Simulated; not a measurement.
# YSb4W2, a composed functional: a self-consistent calculation at fixed positions

Program: an electronic-structure code (development build), plane waves with its own PAW datasets. The cell is a known structure type with other elements put in, at an estimated volume. It was generated, and needn't be a real material.

## Input

Lengths are in Å, energies in eV and positions fractional. Keys for the starting density, mixing and convergence are left out.

```yaml
crystal:
  lattice:
    - [-3.707903, 3.707903, 3.02952]
    - [3.707903, -3.707903, 3.02952]
    - [3.707903, 3.707903, -3.02952]
  atoms:
    - { symbol: "Y", position: [0.0, 0.0, 0.0] }
    - { symbol: Sb, position: [0.303, 0.303, 0.606] }
    - { symbol: Sb, position: [0.303, 0.697, 0.0] }
    - { symbol: Sb, position: [0.697, 0.697, 0.394] }
    - { symbol: Sb, position: [0.697, 0.303, 0.0] }
    - { symbol: W, position: [0.75, 0.25, 0.5] }
    - { symbol: W, position: [0.25, 0.75, 0.5] }
kpoints:
  mp_grid: { grid: [4, 4, 4], shift: [0.5, 0.5, 0.5] }
magnetization:
  spin_polarized: false
scf:
  occupations: { method: gaussian, width: 0.0968 }
  lower_state_search: "off"
hamiltonian:
  pseudopotentials: { kind: paw }
  xc: { exchange: r2scan, correlation: pbe }
basis:
  ecutwfc: 500
```

## Result

- Free energy: -50639.6317 eV per cell, -7234.2331 eV per atom (its zero depends on the PAW datasets)
- Energy extrapolated to zero smearing: -50639.6112 eV per cell
- Valence electrons: 99
- k-points at the start of the run: 11
- Spin: not polarised

Electrons near each atom are the smooth valence density's integral over a sphere (radii in Å: Y 1.40, Sb 1.40, W 1.40). The spheres may overlap, only waves up to 11 Å⁻¹ are summed, and the values aren't ionic charges.

| Atom | Electrons |
|---|---|
| Y 1 | 8.74 |
| Sb 2 | 13.16 |
| Sb 3 | 13.16 |
| Sb 4 | 13.16 |
| Sb 5 | 13.16 |
| W 6 | 12.11 |
| W 7 | 12.11 |

Long-wave Fourier components of the smooth valence density, as its integral over the cell times exp(-iG·r), in electrons:

| h k l | d, Å | Re | Im |
|---|---|---|---|
| 0 0 1 | 5.244 | -8.87 | 0.00 |
| 1 -1 0 | 5.244 | -8.87 | 0.00 |
| 0 1 0 | 4.692 | -7.72 | 0.00 |
| 0 1 -1 | 4.692 | -7.72 | 0.00 |
| 1 0 0 | 4.692 | -7.72 | 0.00 |
| 1 0 -1 | 4.692 | -7.72 | 0.00 |
| 1 -1 -1 | 3.708 | -8.19 | 0.00 |
| 1 -1 1 | 3.708 | -8.19 | 0.00 |
| 1 1 -1 | 3.030 | 26.3 | 0.00 |
| 0 1 1 | 2.909 | 13.8 | 0.00 |
| 0 1 -2 | 2.909 | 13.8 | 0.00 |
| 1 0 1 | 2.909 | 13.8 | 0.00 |
| 1 0 -2 | 2.909 | 13.8 | 0.00 |
| 1 -2 0 | 2.909 | 13.8 | 0.00 |

This state isn't known to be the ground state.
